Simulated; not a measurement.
# Sr4H4Ge4Ga4Pt, r2SCAN: a self-consistent calculation at fixed positions

Program: an electronic-structure code (development build), plane waves with its own PAW datasets. The cell is a crystal's, with a point defect. It was generated, and needn't be a real material.

## Input

Lengths are in Å, energies in eV and positions fractional. Keys for the starting density, mixing and convergence are left out.

```yaml
crystal:
  lattice:
    - [8.523643, -0.087643, 0.046627]
    - [-4.337723, 7.53391, -0.120121]
    - [0.027438, -0.065781, 5.024695]
  atoms:
    - { symbol: Sr, position: [0.009207, 0.004432, 0.986057] }
    - { symbol: Sr, position: [0.994566, 0.489878, 0.98609] }
    - { symbol: Sr, position: [0.509652, 0.99923, 0.977306] }
    - { symbol: Sr, position: [0.510813, 0.510392, 0.017662] }
    - { symbol: H, position: [0.332612, 0.172137, 0.913063] }
    - { symbol: H, position: [0.338589, 0.670343, 0.906662] }
    - { symbol: H, position: [0.827448, 0.166489, 0.916323] }
    - { symbol: H, position: [0.827019, 0.675082, 0.90096] }
    - { symbol: Ge, position: [0.15233, 0.337354, 0.432882] }
    - { symbol: Ge, position: [0.173993, 0.849575, 0.410102] }
    - { symbol: Ge, position: [0.669004, 0.347136, 0.429529] }
    - { symbol: Ge, position: [0.679881, 0.830681, 0.417785] }
    - { symbol: Ga, position: [0.31716, 0.162419, 0.557609] }
    - { symbol: Ga, position: [0.322963, 0.654799, 0.539237] }
    - { symbol: Ga, position: [0.837848, 0.169575, 0.554219] }
    - { symbol: Ga, position: [0.822293, 0.674739, 0.568455] }
    - { symbol: Pt, position: [0.931498, 0.96279, 0.516193] }
kpoints:
  mp_grid: { grid: [3, 3, 4], shift: [0.5, 0.5, 0.0] }
magnetization:
  spin_polarized: false
scf:
  occupations: { method: fermi_dirac, width: 0.0708 }
  lower_state_search: "off"
hamiltonian:
  pseudopotentials: { kind: paw }
  xc: r2scan
basis:
  ecutwfc: 500
```

## Result

- Free energy: -59196.3097 eV per cell, -3482.1359 eV per atom (its zero depends on the PAW datasets)
- Energy extrapolated to zero smearing: -59196.3040 eV per cell
- Valence electrons: 170
- k-points at the start of the run: 19
- Spin: not polarised

Electrons near each atom are the smooth valence density's integral over a sphere (radii in Å: Sr 1.40, H 0.66, Ge 1.40, Ga 1.40, Pt 1.40). The spheres may overlap, only waves up to 11 Å⁻¹ are summed, and the values aren't ionic charges.

| Atom | Electrons |
|---|---|
| Sr 1 | 8.40 |
| Sr 2 | 8.02 |
| Sr 3 | 8.00 |
| Sr 4 | 8.04 |
| H 5 | 0.67 |
| H 6 | 0.66 |
| H 7 | 0.69 |
| H 8 | 0.71 |
| Ge 9 | 13.13 |
| Ge 10 | 13.03 |
| Ge 11 | 12.95 |
| Ge 12 | 14.41 |
| Ga 13 | 12.16 |
| Ga 14 | 12.05 |
| Ga 15 | 12.45 |
| Ga 16 | 12.69 |
| Pt 17 | 18.18 |

Long-wave Fourier components of the smooth valence density, as its integral over the cell times exp(-iG·r), in electrons:

| h k l | d, Å | Re | Im |
|---|---|---|---|
| 0 1 0 | 7.487 | 15.7 | 3.68 |
| 1 -1 0 | 7.472 | 19.7 | 4.37 |
| 1 0 0 | 7.343 | 17.8 | 8.03 |
| 0 0 1 | 5.023 | -67.9 | -2.61 |
| 1 -2 0 | 4.345 | 14.2 | -6.45 |
| 1 1 0 | 4.269 | 10.9 | 3.48 |
| 2 -1 0 | 4.261 | 11.2 | 13.3 |
| 0 1 -1 | 4.222 | -14.0 | -4.52 |
| 1 -1 1 | 4.212 | -15.8 | -2.38 |
| 1 0 -1 | 4.153 | -12.6 | -7.42 |
| 1 0 1 | 4.139 | -16.0 | -2.28 |
| 1 -1 -1 | 4.127 | -15.6 | -4.99 |
| 0 1 1 | 4.122 | -10.3 | -0.31 |
| 0 2 0 | 3.744 | -4.81 | 7.33 |

This state isn't known to be the ground state.
